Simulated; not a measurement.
# Ga2Na2As4K4, LDA: a self-consistent calculation at fixed positions

Program: an electronic-structure code (development build), plane waves with its own PAW datasets. The cell is disordered. It was generated, and needn't be a real material.

## Input

Lengths are in Å, energies in eV and positions fractional. Keys for the starting density, mixing and convergence are left out.

```yaml
crystal:
  lattice:
    - [6.477645, 0.249867, -0.195342]
    - [0.339908, 7.590325, -2.214936]
    - [0.4468, -0.318001, 7.402761]
  atoms:
    - { symbol: Ga, position: [0.153722, 0.210525, 0.485821] }
    - { symbol: Ga, position: [0.061222, 0.958603, 0.177071] }
    - { symbol: Na, position: [0.122238, 0.918553, 0.644291] }
    - { symbol: Na, position: [0.904027, 0.366651, 0.843894] }
    - { symbol: As, position: [0.442277, 0.889597, 0.902832] }
    - { symbol: As, position: [0.806058, 0.753797, 0.961743] }
    - { symbol: As, position: [0.414392, 0.180454, 0.802871] }
    - { symbol: As, position: [0.256065, 0.229815, 0.146797] }
    - { symbol: K, position: [0.923639, 0.561398, 0.326839] }
    - { symbol: K, position: [0.600378, 0.992807, 0.382629] }
    - { symbol: K, position: [0.437934, 0.525734, 0.568222] }
    - { symbol: K, position: [0.415875, 0.576523, 0.078049] }
kpoints:
  mp_grid: { grid: [3, 3, 3], shift: [0.5, 0.0, 0.5] }
magnetization:
  spin_polarized: false
scf:
  occupations: { method: fermi_dirac }
  lower_state_search: "off"
hamiltonian:
  pseudopotentials: { kind: paw }
  xc: lda
basis:
  ecutwfc: 420
```

## Result

- Free energy: -35427.3756 eV per cell, -2952.2813 eV per atom (its zero depends on the PAW datasets)
- Energy extrapolated to zero smearing: -35427.2764 eV per cell
- Valence electrons: 140
- k-points at the start of the run: 14
- Spin: not polarised

Electrons near each atom are the smooth valence density's integral over a sphere (radii in Å: Ga 1.40, Na 1.40, As 1.40, K 1.40). The spheres may overlap, only waves up to 11 Å⁻¹ are summed, and the values aren't ionic charges.

| Atom | Electrons |
|---|---|
| Ga 1 | 11.92 |
| Ga 2 | 11.88 |
| Na 3 | 8.29 |
| Na 4 | 8.26 |
| As 5 | 13.92 |
| As 6 | 13.93 |
| As 7 | 13.94 |
| As 8 | 14.00 |
| K 9 | 7.86 |
| K 10 | 7.88 |
| K 11 | 7.87 |
| K 12 | 7.89 |

Long-wave Fourier components of the smooth valence density, as its integral over the cell times exp(-iG·r), in electrons:

| h k l | d, Å | Re | Im |
|---|---|---|---|
| 0 1 0 | 7.465 | 20.9 | -6.14 |
| 0 0 1 | 7.026 | 20.9 | 2.33 |
| 1 0 0 | 6.449 | -2.86 | -26.7 |
| 0 1 -1 | 6.208 | 4.76 | 13.8 |
| 1 1 0 | 5.148 | -30.8 | -14.8 |
| 1 0 1 | 4.899 | -12.5 | -11.2 |
| 1 -1 0 | 4.649 | 27.1 | -14.4 |
| 1 0 -1 | 4.615 | -5.71 | 23.1 |
| 1 1 -1 | 4.547 | -18.1 | -0.68 |
| 0 1 1 | 4.452 | 4.39 | 15.7 |
| 1 -1 1 | 4.402 | 8.64 | -23.5 |
| 0 2 -1 | 3.848 | -5.25 | 23.0 |
| 1 1 1 | 3.846 | -7.51 | -2.55 |
| 0 2 0 | 3.732 | -5.83 | 3.34 |

This state isn't known to be the ground state.
